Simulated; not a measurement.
# Se6Br2, a composed functional: a self-consistent calculation at fixed positions

Program: an electronic-structure code (development build), plane waves with its own PAW datasets. The cell is a known structure type with other elements put in, at an estimated volume. It was generated, and needn't be a real material.

## Input

Lengths are in Å, energies in eV and positions fractional. Keys for the starting density, mixing and convergence are left out.

```yaml
crystal:
  lattice:
    - [3.226981, 4.435201, 0.0]
    - [3.226981, -4.435201, 0.0]
    - [0.0, 0.0, -8.04347]
  atoms:
    - { symbol: Se, position: [0.1177, 0.8823, 0.032] }
    - { symbol: Se, position: [0.8823, 0.1177, 0.532] }
    - { symbol: Se, position: [0.5642, 0.4358, 0.7832] }
    - { symbol: Se, position: [0.4358, 0.5642, 0.2832] }
    - { symbol: Se, position: [0.2412, 0.7588, 0.6948] }
    - { symbol: Se, position: [0.7588, 0.2412, 0.1948] }
    - { symbol: Br, position: [0.3415, 0.6585, 0.928] }
    - { symbol: Br, position: [0.6585, 0.3415, 0.428] }
kpoints:
  mp_grid: { grid: [2, 2, 2], shift: [0, 0, 0] }
magnetization:
  spin_polarized: false
scf:
  occupations: { method: fermi_dirac }
hamiltonian:
  pseudopotentials: { kind: paw }
  xc: { exchange: pbe, correlation: pbe, exx: { coeff: 0.315 } }
basis:
  ecutwfc: 420
```

## Result

The hybrid ran on the mesh above. Its free energy and density were then corrected to a 4×4×3 mesh, by adding the change that a PBE run showed between the two meshes.

- Free energy: -38381.7706 eV per cell, -4797.7213 eV per atom (its zero depends on the PAW datasets)
- Valence electrons: 110
- k-points at the start of the run: 6
- Spin: not polarised

Electrons near each atom are the smooth valence density's integral over a sphere (radii in Å: Se 1.40, Br 1.40). The spheres may overlap, only waves up to 11 Å⁻¹ are summed, and the values aren't ionic charges.

| Atom | Electrons |
|---|---|
| Se 1 | 15.03 |
| Se 2 | 15.03 |
| Se 3 | 14.92 |
| Se 4 | 14.92 |
| Se 5 | 15.04 |
| Se 6 | 15.04 |
| Br 7 | 6.79 |
| Br 8 | 6.79 |

Long-wave Fourier components of the smooth valence density, as its integral over the cell times exp(-iG·r), in electrons:

| h k l | d, Å | Re | Im |
|---|---|---|---|
| 0 1 0 | 5.219 | -8.98 | 0.00 |
| 1 0 0 | 5.219 | -8.98 | 0.00 |
| 1 -1 0 | 4.435 | -8.91 | 0.00 |
| 0 1 1 | 4.378 | -14.0 | 13.0 |
| 0 1 -1 | 4.378 | 14.0 | 13.0 |
| 1 0 1 | 4.378 | 14.0 | -13.0 |
| 1 0 -1 | 4.378 | -14.0 | -13.0 |
| 0 0 2 | 4.022 | -14.4 | -9.38 |
| 1 -1 1 | 3.884 | 12.1 | -20.9 |
| 1 -1 -1 | 3.884 | -12.1 | -20.9 |
| 1 1 0 | 3.227 | 73.2 | 0.00 |
| 0 1 2 | 3.186 | 31.2 | -18.1 |
| 0 1 -2 | 3.186 | 31.2 | 18.1 |
| 1 0 2 | 3.186 | 31.2 | -18.1 |

This state isn't known to be the ground state.
